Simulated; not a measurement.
# Pd2Zn4, a composed functional: a self-consistent calculation at fixed positions

Program: an electronic-structure code (development build), plane waves with its own PAW datasets. The cell is a slab in vacuum. It was generated, and needn't be a real material.

## Input

Lengths are in Å, energies in eV and positions fractional. Keys for the starting density, mixing and convergence are left out.

```yaml
crystal:
  lattice:
    - [4.873068, 0.0, 0.0]
    - [-1.365807, 4.661328, 0.0]
    - [0.0, 0.0, 19.36919623]
  atoms:
    - { symbol: Pd, position: [0.316149, 0.674367, 0.54781458] }
    - { symbol: Pd, position: [0.11666, 0.881589, 0.45913104] }
    - { symbol: Zn, position: [0.557354, 0.757983, 0.43884113] }
    - { symbol: Zn, position: [0.408114, 0.198015, 0.53644565] }
    - { symbol: Zn, position: [0.849902, 0.817647, 0.56115887] }
    - { symbol: Zn, position: [0.954736, 0.364596, 0.4732288] }
kpoints:
  mp_grid: { grid: [4, 4, 1], shift: [0.0, 0.0, 0.0] }
magnetization:
  spin_polarized: false
scf:
  occupations: { method: gaussian, width: 0.0412 }
  lower_state_search: "off"
hamiltonian:
  pseudopotentials: { kind: paw }
  xc: { exchange: { rpw86: 0.42, rpbe: 0.58 }, correlation: pbe }
efield:
  axis: 3
  dipole_correction: true
basis:
  ecutwfc: 420
```

## Result

- Free energy: -27328.2832 eV per cell, -4554.7139 eV per atom (its zero depends on the PAW datasets)
- Energy extrapolated to zero smearing: -27328.2805 eV per cell
- Valence electrons: 84
- k-points at the start of the run: 10
- Spin: not polarised

Electrons near each atom are the smooth valence density's integral over a sphere (radii in Å: Pd 1.40, Zn 1.40). The spheres may overlap, only waves up to 11 Å⁻¹ are summed, and the values aren't ionic charges.

| Atom | Electrons |
|---|---|
| Pd 1 | 17.69 |
| Pd 2 | 17.73 |
| Zn 3 | 11.32 |
| Zn 4 | 11.41 |
| Zn 5 | 11.34 |
| Zn 6 | 11.29 |

Long-wave Fourier components of the smooth valence density, as its integral over the cell times exp(-iG·r), in electrons:

| h k l | d, Å | Re | Im |
|---|---|---|---|
| 0 0 1 | 19.369 | -79.5 | 1.45 |
| 0 0 2 | 9.685 | 66.8 | -2.56 |
| 0 0 3 | 6.456 | -48.6 | 3.08 |
| 0 0 4 | 4.842 | 28.3 | -2.91 |
| 1 0 0 | 4.676 | 2.75 | -14.5 |
| 0 1 0 | 4.661 | 5.39 | 25.5 |
| 1 0 1 | 4.546 | -1.47 | 11.8 |
| 1 0 -1 | 4.546 | -4.46 | 16.6 |
| 0 1 1 | 4.532 | -5.08 | -24.9 |
| 0 1 -1 | 4.532 | -4.83 | -21.7 |
| 1 0 2 | 4.211 | 0.68 | -8.22 |
| 1 0 -2 | 4.211 | 6.41 | -18.1 |
| 0 1 2 | 4.200 | 3.92 | 20.1 |
| 0 1 -2 | 4.200 | 3.58 | 14.2 |

This state isn't known to be the ground state.
